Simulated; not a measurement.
# NiO2Ag2, a composed functional: a self-consistent calculation at fixed positions

Program: an electronic-structure code (development build), plane waves with its own PAW datasets. The cell matches entry 1509682 of the Crystallography Open Database, at 1.022 times its volume per atom.

## Input

Lengths are in Å, energies in eV and positions fractional. Keys for the starting density, mixing and convergence are left out.

```yaml
crystal:
  lattice:
    - [0.0, 2.93579, 0.0]
    - [2.542492, -1.467895, 0.0]
    - [-0.847491, 1.467895, -8.088103]
  atoms:
    - { symbol: Ni, position: [0.0, 0.0, 0.0] }
    - { symbol: O, position: [0.3894, 0.6521, 0.8733] }
    - { symbol: O, position: [0.6106, 0.3479, 0.1267] }
    - { symbol: Ag, position: [0.7911, 0.22333, 0.64113] }
    - { symbol: Ag, position: [0.2089, 0.77667, 0.35887] }
kpoints:
  mp_grid: { grid: [7, 7, 3], shift: [0.0, 0.0, 0.5] }
magnetization:
  spin_polarized: false
scf:
  occupations: { method: fermi_dirac, width: 0.0591 }
  lower_state_search: "off"
hamiltonian:
  pseudopotentials: { kind: paw }
  xc: { exchange: r2scan, correlation: pbe }
basis:
  ecutwfc: 500
```

## Result

- Free energy: -22186.7319 eV per cell, -4437.3464 eV per atom (its zero depends on the PAW datasets)
- Energy extrapolated to zero smearing: -22186.7128 eV per cell
- Valence electrons: 68
- k-points at the start of the run: 74
- Spin: not polarised

Electrons near each atom are the smooth valence density's integral over a sphere (radii in Å: Ni 1.38, O 0.95, Ag 1.40). The spheres may overlap, only waves up to 11 Å⁻¹ are summed, and the values aren't ionic charges.

| Atom | Electrons |
|---|---|
| Ni 1 | 18.22 |
| O 2 | 5.64 |
| O 3 | 5.64 |
| Ag 4 | 18.02 |
| Ag 5 | 18.02 |

Long-wave Fourier components of the smooth valence density, as the integral over the cell of the density times exp(-iG·r), in electrons:

| h k l | d, Å | Re | Im |
|---|---|---|---|
| 0 0 1 | 8.088 | 2.66 | 0.00 |
| 0 0 2 | 4.044 | 8.96 | 0.00 |
| 0 0 3 | 2.696 | 27.3 | 0.00 |
| 0 1 0 | 2.529 | 11.5 | 0.00 |
| 1 0 0 | 2.529 | 11.9 | 0.00 |
| 1 -1 1 | 2.529 | 11.9 | 0.00 |
| 0 1 -1 | 2.488 | -5.24 | 0.00 |
| 1 0 1 | 2.488 | -8.11 | 0.00 |
| 1 -1 0 | 2.488 | -8.11 | 0.00 |
| 0 1 1 | 2.345 | 18.0 | 0.00 |
| 1 0 -1 | 2.345 | 16.5 | 0.00 |
| 1 -1 2 | 2.345 | 16.5 | 0.00 |
| 0 1 -2 | 2.252 | 35.4 | 0.00 |
| 1 0 2 | 2.252 | 33.5 | 0.00 |

This state isn't known to be the ground state. Spin polarisation was switched off, and a magnetic state may lie much lower.
